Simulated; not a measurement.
# Na4Be2As2, a composed functional: a self-consistent calculation at fixed positions

Program: an electronic-structure code (development build), plane waves with its own PAW datasets. The cell is a known structure type with other elements put in, then strained and with its atoms displaced. It was generated, and needn't be a real material.

## Input

Lengths are in Å, energies in eV and positions fractional. Keys for the starting density, mixing and convergence are left out.

```yaml
crystal:
  lattice:
    - [4.175241, 3.501126, -0.010002]
    - [4.184013, -3.511603, 0.019406]
    - [-0.00598, 0.022336, -5.313188]
  atoms:
    - { symbol: Na, position: [0.691075, 0.986087, 0.750349] }
    - { symbol: Na, position: [0.296509, 0.025112, 0.24471] }
    - { symbol: Na, position: [0.950904, 0.649147, 0.250144] }
    - { symbol: Na, position: [0.071836, 0.340543, 0.780003] }
    - { symbol: Be, position: [0.491328, 0.515766, 0.992575] }
    - { symbol: Be, position: [0.450063, 0.509353, 0.477223] }
    - { symbol: As, position: [0.203661, 0.773769, 0.758174] }
    - { symbol: As, position: [0.830256, 0.191724, 0.202511] }
kpoints:
  mp_grid: { grid: [4, 4, 4], shift: [0.0, 0.5, 0.0] }
magnetization:
  spin_polarized: false
scf:
  occupations: { method: fermi_dirac }
  lower_state_search: "off"
hamiltonian:
  pseudopotentials: { kind: paw }
  xc: { exchange: { pbe: 0.53, slater: 0.47 }, correlation: pbesol }
basis:
  ecutwfc: 420
```

## Result

- Free energy: -15685.0066 eV per cell, -1960.6258 eV per atom (its zero depends on the PAW datasets)
- Energy extrapolated to zero smearing: -15684.9521 eV per cell
- Valence electrons: 70
- k-points at the start of the run: 32
- Spin: not polarised

Electrons near each atom are the smooth valence density's integral over a sphere (radii in Å: Na 1.40, Be 1.31, As 1.40). The spheres may overlap, only waves up to 11 Å⁻¹ are summed, and the values aren't ionic charges.

| Atom | Electrons |
|---|---|
| Na 1 | 8.35 |
| Na 2 | 8.42 |
| Na 3 | 8.41 |
| Na 4 | 8.45 |
| Be 5 | 1.55 |
| Be 6 | 1.48 |
| As 7 | 14.12 |
| As 8 | 14.00 |

Long-wave Fourier components of the smooth valence density, as its integral over the cell times exp(-iG·r), in electrons:

| h k l | d, Å | Re | Im |
|---|---|---|---|
| 0 1 0 | 5.379 | 10.7 | 0.07 |
| 1 0 0 | 5.366 | 17.0 | -2.85 |
| 0 0 1 | 5.313 | 6.32 | 0.21 |
| 1 1 0 | 4.180 | 7.02 | 0.74 |
| 0 1 -1 | 3.795 | 12.5 | -2.14 |
| 1 0 1 | 3.785 | 15.2 | -1.14 |
| 1 0 -1 | 3.766 | -9.33 | 4.78 |
| 0 1 1 | 3.765 | -10.7 | -5.31 |
| 1 -1 0 | 3.506 | -21.9 | 4.36 |
| 1 1 -1 | 3.289 | 10.2 | -1.56 |
| 1 1 1 | 3.281 | -5.22 | -1.25 |
| 1 -1 1 | 2.938 | -16.4 | 0.42 |
| 1 -1 -1 | 2.915 | 11.5 | 5.47 |
| 0 2 0 | 2.689 | -7.42 | -4.79 |

This state isn't known to be the ground state.
